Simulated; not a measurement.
# F5ClKRb2Re, PBE: a self-consistent calculation at fixed positions

Program: an electronic-structure code (development build), plane waves with its own PAW datasets. The cell is a crystal's, with a point defect. It was generated, and needn't be a real material.

## Input

Lengths are in Å, energies in eV and positions fractional. Keys for the starting density, mixing and convergence are left out.

```yaml
crystal:
  lattice:
    - [-0.004048, 4.745855, 4.740849]
    - [4.737841, 0.00148, 4.735322]
    - [4.740743, 4.743229, -0.001422]
  atoms:
    - { symbol: F, position: [0.780262, 0.237856, 0.257122] }
    - { symbol: Cl, position: [0.245359, 0.771354, 0.227409] }
    - { symbol: F, position: [0.219972, 0.757648, 0.757133] }
    - { symbol: F, position: [0.764949, 0.261127, 0.765969] }
    - { symbol: F, position: [0.301636, 0.15863, 0.777124] }
    - { symbol: F, position: [0.777699, 0.717427, 0.246794] }
    - { symbol: K, position: [0.502943, 0.551292, 0.481781] }
    - { symbol: Rb, position: [0.257009, 0.241556, 0.280556] }
    - { symbol: Rb, position: [0.740996, 0.809331, 0.698858] }
    - { symbol: Re, position: [0.032263, 0.058903, 0.935503] }
kpoints:
  mp_grid: { grid: [4, 4, 4], shift: [0.0, 0.0, 0.0] }
magnetization:
  spin_polarized: true
scf:
  occupations: { method: cold, width: 0.0834 }
hamiltonian:
  pseudopotentials: { kind: paw }
  xc: pbe
basis:
  ecutwfc: 420
```

## Result

- Free energy: -24065.7248 eV per cell, -2406.5725 eV per atom (its zero depends on the PAW datasets)
- Energy extrapolated to zero smearing: -24065.7248 eV per cell
- Valence electrons: 84
- k-points at the start of the run: 36
- Spin: collinear
- Total spin moment of the cell: about 2.0 μB

Electrons near each atom are the smooth valence density's integral over a sphere (radii in Å: F 0.96, Cl 1.28, K 1.40, Rb 1.40, Re 1.40). The spheres may overlap, only waves up to 11 Å⁻¹ are summed, and the values aren't ionic charges. The spin moments are the program's own, from other spheres that don't overlap.

| Atom | Electrons | Spin moment, μB |
|---|---|---|
| F 1 | 6.62 | 0.00 |
| Cl 2 | 6.34 | 0.01 |
| F 3 | 6.64 | 0.00 |
| F 4 | 6.67 | 0.03 |
| F 5 | 6.77 | 0.12 |
| F 6 | 6.66 | 0.01 |
| K 7 | 8.15 | 0.00 |
| Rb 8 | 7.44 | 0.00 |
| Rb 9 | 7.45 | 0.00 |
| Re 10 | 13.46 | 0.82 |

Long-wave Fourier components of the smooth valence density, as its integral over the cell times exp(-iG·r), in electrons:

| h k l | d, Å | Re | Im |
|---|---|---|---|
| 1 0 0 | 5.479 | 6.23 | -1.06 |
| 0 0 1 | 5.475 | 3.11 | 4.23 |
| 1 1 1 | 5.473 | 6.45 | 0.31 |
| 0 1 0 | 5.471 | 10.4 | -2.21 |
| 1 0 1 | 4.744 | 19.1 | -2.28 |
| 0 1 1 | 4.741 | 16.5 | 3.54 |
| 1 1 0 | 4.739 | 15.7 | -9.80 |
| 1 0 -1 | 3.354 | 9.16 | -5.39 |
| 2 1 1 | 3.354 | 13.4 | -1.93 |
| 1 -1 0 | 3.354 | 11.2 | -2.44 |
| 1 1 2 | 3.353 | 13.8 | 3.35 |
| 0 1 -1 | 3.351 | 11.5 | -13.8 |
| 1 2 1 | 3.349 | 9.24 | -17.0 |
| 2 0 1 | 2.861 | 5.29 | -0.87 |

This state isn't known to be the ground state.
